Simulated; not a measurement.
# Ca4Au4Pb2, a composed functional: a self-consistent calculation at fixed positions

Program: an electronic-structure code (development build), plane waves with its own PAW datasets. The cell matches entry 8100914 of the Crystallography Open Database, at 0.987 times its volume per atom.

## Input

Lengths are in Å, energies in eV and positions fractional. Keys for the starting density, mixing and convergence are left out.

```yaml
crystal:
  lattice:
    - [8.002495, 0.0, 0.0]
    - [0.0, 8.002495, 0.0]
    - [0.0, 0.0, 3.808503]
  atoms:
    - { symbol: Ca, position: [0.1733, 0.6733, 0.5] }
    - { symbol: Ca, position: [0.3267, 0.1733, 0.5] }
    - { symbol: Ca, position: [0.8267, 0.3267, 0.5] }
    - { symbol: Ca, position: [0.6733, 0.8267, 0.5] }
    - { symbol: Au, position: [0.62284, 0.12284, 0.0] }
    - { symbol: Au, position: [0.87716, 0.62284, 0.0] }
    - { symbol: Au, position: [0.37716, 0.87716, 0.0] }
    - { symbol: Au, position: [0.12284, 0.37716, 0.0] }
    - { symbol: Pb, position: [0.0, 0.0, 0.0] }
    - { symbol: Pb, position: [0.5, 0.5, 0.0] }
kpoints:
  mp_grid: { grid: [1, 1, 3], shift: [0, 0, 0] }
magnetization:
  spin_polarized: false
scf:
  occupations: { method: fermi_dirac }
hamiltonian:
  pseudopotentials: { kind: paw }
  xc:
    exchange: pbe
    correlation: pbe
    exx: { coeff: 0.365, omega: 0.322 }
basis:
  ecutwfc: 420
```

## Result

The hybrid ran on the mesh above. Its free energy and density were then corrected to a 3×3×5 mesh, by adding the change that a PBE run showed between the two meshes.

- Free energy: -83716.8131 eV per cell, -8371.6813 eV per atom (its zero depends on the PAW datasets)
- Valence electrons: 144
- k-points at the start of the run: 2
- Spin: not polarised

Electrons near each atom are the smooth valence density's integral over a sphere (radii in Å: Ca 1.40, Au 1.40, Pb 1.40). The spheres may overlap, only waves up to 11 Å⁻¹ are summed, and the values aren't ionic charges.

| Atom | Electrons |
|---|---|
| Ca 1 | 8.44 |
| Ca 2 | 8.44 |
| Ca 3 | 8.44 |
| Ca 4 | 8.44 |
| Au 5 | 17.94 |
| Au 6 | 17.94 |
| Au 7 | 17.94 |
| Au 8 | 17.94 |
| Pb 9 | 12.01 |
| Pb 10 | 12.01 |

Long-wave Fourier components of the smooth valence density, as its integral over the cell times exp(-iG·r), in electrons:

| h k l | d, Å | Re | Im |
|---|---|---|---|
| 1 1 0 | 5.659 | -17.9 | 0.00 |
| 1 -1 0 | 5.659 | -17.9 | 0.00 |
| 0 2 0 | 4.001 | 5.14 | 0.00 |
| 2 0 0 | 4.001 | 5.14 | 0.00 |
| 0 0 1 | 3.808 | 48.1 | 0.00 |
| 1 2 0 | 3.579 | 19.0 | 0.00 |
| 1 -2 0 | 3.579 | -19.0 | 0.00 |
| 2 1 0 | 3.579 | -19.0 | 0.00 |
| 2 -1 0 | 3.579 | 19.0 | 0.00 |
| 1 1 1 | 3.159 | -4.44 | 0.00 |
| 1 1 -1 | 3.159 | -4.44 | 0.00 |
| 1 -1 1 | 3.159 | -4.44 | 0.00 |
| 1 -1 -1 | 3.159 | -4.44 | 0.00 |
| 2 2 0 | 2.829 | 20.9 | 0.00 |

This state isn't known to be the ground state.
